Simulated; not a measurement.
# CaAl2Ge2, PBE: a self-consistent calculation at fixed positions

Program: an electronic-structure code (development build), plane waves with its own PAW datasets. The cell is a crystal's, with a point defect. It was generated, and needn't be a real material.

## Input

Lengths are in Å, energies in eV and positions fractional. Keys for the starting density, mixing and convergence are left out.

```yaml
crystal:
  lattice:
    - [4.241607, 0.076622, -0.046332]
    - [-2.054447, 3.67349, 0.046633]
    - [-0.079626, 0.046569, 7.337693]
  atoms:
    - { symbol: Ca, position: [0.998207, 0.99756, 0.004955] }
    - { symbol: Al, position: [0.33097, 0.66828, 0.630895] }
    - { symbol: Ge, position: [0.666928, 0.319806, 0.366845] }
    - { symbol: Ge, position: [0.324267, 0.660518, 0.264199] }
    - { symbol: Al, position: [0.662022, 0.331871, 0.734147] }
kpoints:
  mp_grid: { grid: [5, 5, 3], shift: [0.5, 0.0, 0.5] }
magnetization:
  spin_polarized: false
scf:
  occupations: { method: gaussian, width: 0.0383 }
  lower_state_search: "off"
hamiltonian:
  pseudopotentials: { kind: paw }
  xc: pbe
basis:
  ecutwfc: 420
```

## Result

- Free energy: -11481.8846 eV per cell, -2296.3769 eV per atom (its zero depends on the PAW datasets)
- Energy extrapolated to zero smearing: -11481.8832 eV per cell
- Valence electrons: 44
- k-points at the start of the run: 38
- Spin: not polarised

Electrons near each atom are the smooth valence density's integral over a sphere (radii in Å: Ca 1.40, Al 1.40, Ge 1.40). The spheres may overlap, only waves up to 11 Å⁻¹ are summed, and the values aren't ionic charges.

| Atom | Electrons |
|---|---|
| Ca 1 | 8.42 |
| Al 2 | 2.04 |
| Ge 3 | 12.91 |
| Ge 4 | 13.05 |
| Al 5 | 2.16 |

Long-wave Fourier components of the smooth valence density, as its integral over the cell times exp(-iG·r), in electrons:

| h k l | d, Å | Re | Im |
|---|---|---|---|
| 0 0 1 | 7.336 | -2.87 | -18.8 |
| 1 0 0 | 3.739 | -4.75 | -0.26 |
| 0 1 0 | 3.710 | -4.76 | -0.52 |
| 0 0 2 | 3.668 | -6.31 | 10.9 |
| 1 -1 0 | 3.624 | -6.16 | 0.36 |
| 1 0 -1 | 3.349 | 12.9 | -12.3 |
| 0 1 1 | 3.328 | 11.7 | 13.0 |
| 1 0 1 | 3.314 | 7.37 | 2.81 |
| 0 1 -1 | 3.293 | 7.64 | -2.65 |
| 1 -1 -1 | 3.283 | 7.84 | -4.31 |
| 1 -1 1 | 3.217 | 13.1 | 13.2 |
| 1 0 -2 | 2.635 | 15.9 | 12.3 |
| 0 1 2 | 2.626 | 17.0 | -11.1 |
| 1 -1 -2 | 2.611 | 4.07 | -0.55 |

This state isn't known to be the ground state.
